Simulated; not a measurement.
# O7Ca3Mn2, PBE: a self-consistent calculation at fixed positions

Program: an electronic-structure code (development build), plane waves with its own PAW datasets. The cell is strained, with displaced atoms. It was generated, and needn't be a real material.

## Input

Lengths are in Å, energies in eV and positions fractional. Keys for the starting density, mixing and convergence are left out.

```yaml
crystal:
  lattice:
    - [-0.036394, 3.720971, -0.008654]
    - [3.678183, -0.036394, -0.034944]
    - [1.913025, 1.865105, -9.929806]
  atoms:
    - { symbol: O, position: [0.931018, 0.010249, 0.998331] }
    - { symbol: Ca, position: [0.287411, 0.321275, 0.408012] }
    - { symbol: Ca, position: [0.648724, 0.701085, 0.617027] }
    - { symbol: O, position: [0.641136, 0.052567, 0.831042] }
    - { symbol: O, position: [0.061699, 0.546087, 0.855916] }
    - { symbol: O, position: [0.394725, 0.87918, 0.19072] }
    - { symbol: O, position: [0.874503, 0.413935, 0.16574] }
    - { symbol: Mn, position: [0.116575, 0.121841, 0.806487] }
    - { symbol: Mn, position: [0.869824, 0.866875, 0.18744] }
    - { symbol: O, position: [0.177997, 0.246171, 0.595149] }
    - { symbol: O, position: [0.814937, 0.858801, 0.377461] }
    - { symbol: Ca, position: [0.504195, 0.527891, 0.992866] }
kpoints:
  mp_grid: { grid: [5, 5, 2], shift: [0.0, 0.0, 0.0] }
magnetization:
  spin_polarized: false
scf:
  occupations: { method: fermi_dirac }
  lower_state_search: "off"
hamiltonian:
  pseudopotentials: { kind: paw }
  xc: pbe
basis:
  ecutwfc: 420
```

## Result

- Free energy: -17225.5166 eV per cell, -1435.4597 eV per atom (its zero depends on the PAW datasets)
- Energy extrapolated to zero smearing: -17225.3432 eV per cell
- Valence electrons: 102
- k-points at the start of the run: 26
- Spin: not polarised

Electrons near each atom are the smooth valence density's integral over a sphere (radii in Å: O 0.95, Ca 1.40, Mn 1.40). The spheres may overlap, only waves up to 11 Å⁻¹ are summed, and the values aren't ionic charges.

| Atom | Electrons |
|---|---|
| O 1 | 5.72 |
| Ca 2 | 8.97 |
| Ca 3 | 8.47 |
| O 4 | 5.74 |
| O 5 | 5.75 |
| O 6 | 5.71 |
| O 7 | 5.73 |
| Mn 8 | 16.10 |
| Mn 9 | 16.42 |
| O 10 | 5.73 |
| O 11 | 5.64 |
| Ca 12 | 8.70 |

Long-wave Fourier components of the smooth valence density, as its integral over the cell times exp(-iG·r), in electrons:

| h k l | d, Å | Re | Im |
|---|---|---|---|
| 0 0 1 | 9.907 | 13.6 | 0.22 |
| 0 0 2 | 4.953 | -10.3 | 1.49 |
| 1 0 1 | 3.660 | 18.3 | 6.23 |
| 1 0 0 | 3.653 | 14.0 | 4.26 |
| 0 1 1 | 3.628 | 18.8 | 2.29 |
| 0 1 0 | 3.603 | 12.0 | 1.16 |
| 0 0 3 | 3.302 | -17.8 | 3.47 |
| 1 0 2 | 3.248 | 0.16 | 0.92 |
| 0 1 2 | 3.239 | -2.09 | -0.69 |
| 1 0 -1 | 3.235 | -5.20 | 5.52 |
| 0 1 -1 | 3.187 | -9.80 | 3.58 |
| 0 1 3 | 2.721 | -21.8 | 0.23 |
| 1 0 3 | 2.719 | -20.6 | -0.02 |
| 1 0 -2 | 2.706 | -20.0 | -4.58 |

This state isn't known to be the ground state.
